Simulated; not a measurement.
# RhAgO2FeN, r2SCAN +U: a self-consistent calculation at fixed positions

Program: an electronic-structure code (development build), plane waves with its own PAW datasets. The cell is a stack of two films. It was generated, and needn't be a real material.

## Input

Lengths are in Å, energies in eV and positions fractional. Keys for the starting density, mixing and convergence are left out.

```yaml
crystal:
  lattice:
    - [3.11498, -0.00616, -0.005281]
    - [1.562823, -2.665769, -0.001095]
    - [-0.015783, -0.005334, 9.101864]
  atoms:
    - { symbol: Rh, position: [0.196026, 0.107313, 0.405003], spin: 1.0 }
    - { symbol: Ag, position: [0.892394, 0.781878, 0.062093] }
    - { symbol: O, position: [0.237344, 0.090174, 0.629606] }
    - { symbol: O, position: [0.187807, 0.063272, 0.16577] }
    - { symbol: Fe, position: [0.158032, 0.074893, 0.826665], spin: -4.0 }
    - { symbol: "N", position: [0.479367, 0.37007, 0.884341] }
kpoints:
  mp_grid: { grid: [7, 7, 2], shift: [0.0, 0.0, 0.0] }
magnetization:
  spin_polarized: true
scf:
  occupations: { method: fermi_dirac }
hamiltonian:
  pseudopotentials: { kind: paw }
  xc: r2scan
  hubbard:
    projectors: all-electron-ortho-atomic
    sites: [{ species: Fe, l: d, u_eff: 6.3 }]
basis:
  ecutwfc: 500
```

## Result

- Free energy: -20016.0960 eV per cell, -3336.0160 eV per atom (its zero depends on the PAW datasets)
- Energy extrapolated to zero smearing: -20016.0337 eV per cell
- Valence electrons: 69
- k-points at the start of the run: 50
- Spin: collinear
- Total spin moment of the cell: about -2.4 μB

Electrons near each atom are the smooth valence density's integral over a sphere (radii in Å: Rh 1.40, Ag 1.40, O 0.95, Fe 1.40, N 1.02). The spheres may overlap, only waves up to 11 Å⁻¹ are summed, and the values aren't ionic charges. The spin moments are the program's own, from other spheres that don't overlap.

| Atom | Electrons | Spin moment, μB |
|---|---|---|
| Rh 1 | 15.80 | 0.81 |
| Ag 2 | 18.75 | 0.24 |
| O 3 | 5.58 | 0.24 |
| O 4 | 5.75 | 0.32 |
| Fe 5 | 16.71 | -3.52 |
| N 6 | 5.18 | -0.02 |

Eigenvalues of the Hubbard occupation matrices (spin up; spin down):

- Fe 5 3d: 0.11 0.12 0.21 0.23 0.28; 0.97 0.98 0.98 0.99 0.99

Long-wave Fourier components of the smooth valence density, as its integral over the cell times exp(-iG·r), in electrons:

| h k l | d, Å | Re | Im |
|---|---|---|---|
| 0 0 1 | 9.102 | 12.9 | 0.04 |
| 0 0 2 | 4.551 | 6.11 | 6.92 |
| 0 0 3 | 3.034 | -6.77 | -17.8 |
| 1 1 0 | 2.693 | -7.40 | -14.3 |
| 1 0 0 | 2.684 | 16.6 | -18.8 |
| 0 1 0 | 2.663 | 23.9 | -5.45 |
| 1 1 -1 | 2.584 | -4.50 | 9.40 |
| 1 1 1 | 2.581 | 6.15 | 18.4 |
| 1 0 -1 | 2.577 | 1.08 | 13.3 |
| 1 0 1 | 2.572 | 11.7 | 6.98 |
| 0 1 1 | 2.556 | 5.10 | 12.7 |
| 0 1 -1 | 2.555 | -8.28 | 10.5 |
| 1 1 -2 | 2.320 | -17.3 | 6.30 |
| 1 0 -2 | 2.316 | -9.30 | 10.8 |

This state isn't known to be the ground state.
